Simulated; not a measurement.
# Al8ZrOs4, r2SCAN: a self-consistent calculation at fixed positions

Program: an electronic-structure code (development build), plane waves with its own PAW datasets. The cell is a known structure type with other elements put in, then strained and with its atoms displaced. It was generated, and needn't be a real material.

## Input

Lengths are in Å, energies in eV and positions fractional. Keys for the starting density, mixing and convergence are left out.

```yaml
crystal:
  lattice:
    - [-0.013635, 0.009974, 5.095718]
    - [4.42486, -4.443012, 2.527284]
    - [4.435899, 4.440416, -2.551049]
  atoms:
    - { symbol: Al, position: [0.489765, 0.771707, 0.75934] }
    - { symbol: Al, position: [0.273681, 0.219412, 0.785989] }
    - { symbol: Al, position: [0.515154, 0.208398, 0.206285] }
    - { symbol: Al, position: [0.780613, 0.731812, 0.217709] }
    - { symbol: Al, position: [0.961341, 0.349015, 0.306352] }
    - { symbol: Al, position: [0.365015, 0.651186, 0.388871] }
    - { symbol: Al, position: [0.015895, 0.661405, 0.667774] }
    - { symbol: Al, position: [0.734102, 0.340632, 0.712614] }
    - { symbol: Zr, position: [0.000238, 0.958932, 0.988358] }
    - { symbol: Os, position: [0.479694, 0.984459, 0.516187] }
    - { symbol: Os, position: [0.512927, 0.51953, 0.039891] }
    - { symbol: Os, position: [0.013274, 0.0076, 0.545283] }
    - { symbol: Os, position: [0.904941, 0.532646, 0.981691] }
kpoints:
  mp_grid: { grid: [4, 3, 3], shift: [0.5, 0.5, 0.0] }
magnetization:
  spin_polarized: false
scf:
  occupations: { method: fermi_dirac, width: 0.1465 }
  lower_state_search: "off"
hamiltonian:
  pseudopotentials: { kind: paw }
  xc: r2scan
basis:
  ecutwfc: 500
```

## Result

- Free energy: -54106.8554 eV per cell, -4162.0658 eV per atom (its zero depends on the PAW datasets)
- Energy extrapolated to zero smearing: -54106.5997 eV per cell
- Valence electrons: 100
- k-points at the start of the run: 18
- Spin: not polarised

Electrons near each atom are the smooth valence density's integral over a sphere (radii in Å: Al 1.40, Zr 1.40, Os 1.40). The spheres may overlap, only waves up to 11 Å⁻¹ are summed, and the values aren't ionic charges.

| Atom | Electrons |
|---|---|
| Al 1 | 3.25 |
| Al 2 | 2.60 |
| Al 3 | 2.26 |
| Al 4 | 3.30 |
| Al 5 | 2.53 |
| Al 6 | 2.40 |
| Al 7 | 2.40 |
| Al 8 | 2.80 |
| Zr 9 | 9.90 |
| Os 10 | 15.22 |
| Os 11 | 15.64 |
| Os 12 | 15.32 |
| Os 13 | 15.94 |

Long-wave Fourier components of the smooth valence density, as its integral over the cell times exp(-iG·r), in electrons:

| h k l | d, Å | Re | Im |
|---|---|---|---|
| 0 1 0 | 6.279 | 6.22 | 7.97 |
| 0 0 1 | 6.275 | 7.78 | 4.87 |
| 0 1 -1 | 4.447 | -37.7 | -2.85 |
| 0 1 1 | 4.430 | -38.1 | 11.5 |
| 1 0 0 | 4.429 | 5.22 | 5.98 |
| 1 0 -1 | 4.428 | 4.80 | 3.90 |
| 1 1 -1 | 4.414 | 5.36 | 0.85 |
| 1 1 0 | 4.407 | 7.25 | -10.3 |
| 1 -1 0 | 3.143 | 8.23 | -9.11 |
| 1 -1 -1 | 3.140 | 8.25 | -6.91 |
| 0 2 0 | 3.139 | 39.0 | -2.70 |
| 0 0 2 | 3.138 | 37.6 | -8.78 |
| 1 0 1 | 3.135 | 5.26 | 13.9 |
| 1 0 -2 | 3.134 | 4.87 | -0.52 |

This state isn't known to be the ground state.
